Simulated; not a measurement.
# Hf2Sc2O4, r2SCAN: a self-consistent calculation at fixed positions

Program: an electronic-structure code (development build), plane waves with its own PAW datasets. The cell is a known structure type with other elements put in, at an estimated volume. It was generated, and needn't be a real material.

## Input

Lengths are in Å, energies in eV and positions fractional. Keys for the starting density, mixing and convergence are left out.

```yaml
crystal:
  lattice:
    - [1.678675, 2.907548, 0.0]
    - [-1.678675, 2.907548, 0.0]
    - [0.0, 0.0, 11.898135]
  atoms:
    - { symbol: Hf, position: [0.3333, 0.3334, 0.25] }
    - { symbol: Hf, position: [0.6666, 0.6667, 0.75] }
    - { symbol: Sc, position: [0.0, 0.0, 0.0] }
    - { symbol: Sc, position: [0.0, 0.0, 0.5] }
    - { symbol: O, position: [0.3333, 0.3334, 0.08953] }
    - { symbol: O, position: [0.6666, 0.6667, 0.58953] }
    - { symbol: O, position: [0.3333, 0.3334, 0.41047] }
    - { symbol: O, position: [0.6667, 0.6667, 0.91047] }
kpoints:
  mp_grid: { grid: [6, 6, 2], shift: [0.0, 0.0, 0.0] }
magnetization:
  spin_polarized: false
scf:
  occupations: { method: fermi_dirac }
  lower_state_search: "off"
hamiltonian:
  pseudopotentials: { kind: paw }
  xc: r2scan
basis:
  ecutwfc: 500
```

## Result

- Free energy: -38033.8260 eV per cell, -4754.2283 eV per atom (its zero depends on the PAW datasets)
- Energy extrapolated to zero smearing: -38033.7306 eV per cell
- Valence electrons: 98
- k-points at the start of the run: 40
- Spin: not polarised

Electrons near each atom are the smooth valence density's integral over a sphere (radii in Å: Hf 1.40, Sc 1.40, O 0.95). The spheres may overlap, only waves up to 11 Å⁻¹ are summed, and the values aren't ionic charges.

| Atom | Electrons |
|---|---|
| Hf 1 | 24.47 |
| Hf 2 | 24.47 |
| Sc 3 | 9.68 |
| Sc 4 | 9.68 |
| O 5 | 5.85 |
| O 6 | 5.85 |
| O 7 | 5.85 |
| O 8 | 5.85 |

Long-wave Fourier components of the smooth valence density, as its integral over the cell times exp(-iG·r), in electrons:

| h k l | d, Å | Re | Im |
|---|---|---|---|
| 0 0 2 | 5.949 | -18.2 | 0.00 |
| 0 0 4 | 2.974 | 36.2 | 0.00 |
| 0 1 0 | 2.908 | -13.6 | 0.01 |
| 1 0 0 | 2.908 | -13.6 | -0.01 |
| 1 1 0 | 2.908 | -13.6 | 0.00 |
| 0 1 1 | 2.824 | -36.8 | 0.01 |
| 0 1 -1 | 2.824 | 36.8 | -0.01 |
| 1 0 1 | 2.824 | -36.8 | -0.01 |
| 1 0 -1 | 2.824 | 36.8 | 0.01 |
| 1 1 1 | 2.824 | 36.8 | 0.00 |
| 1 1 -1 | 2.824 | -36.8 | 0.00 |
| 0 1 2 | 2.612 | 23.2 | 0.00 |
| 0 1 -2 | 2.612 | 23.2 | 0.00 |
| 1 0 2 | 2.612 | 23.2 | 0.01 |

This state isn't known to be the ground state.
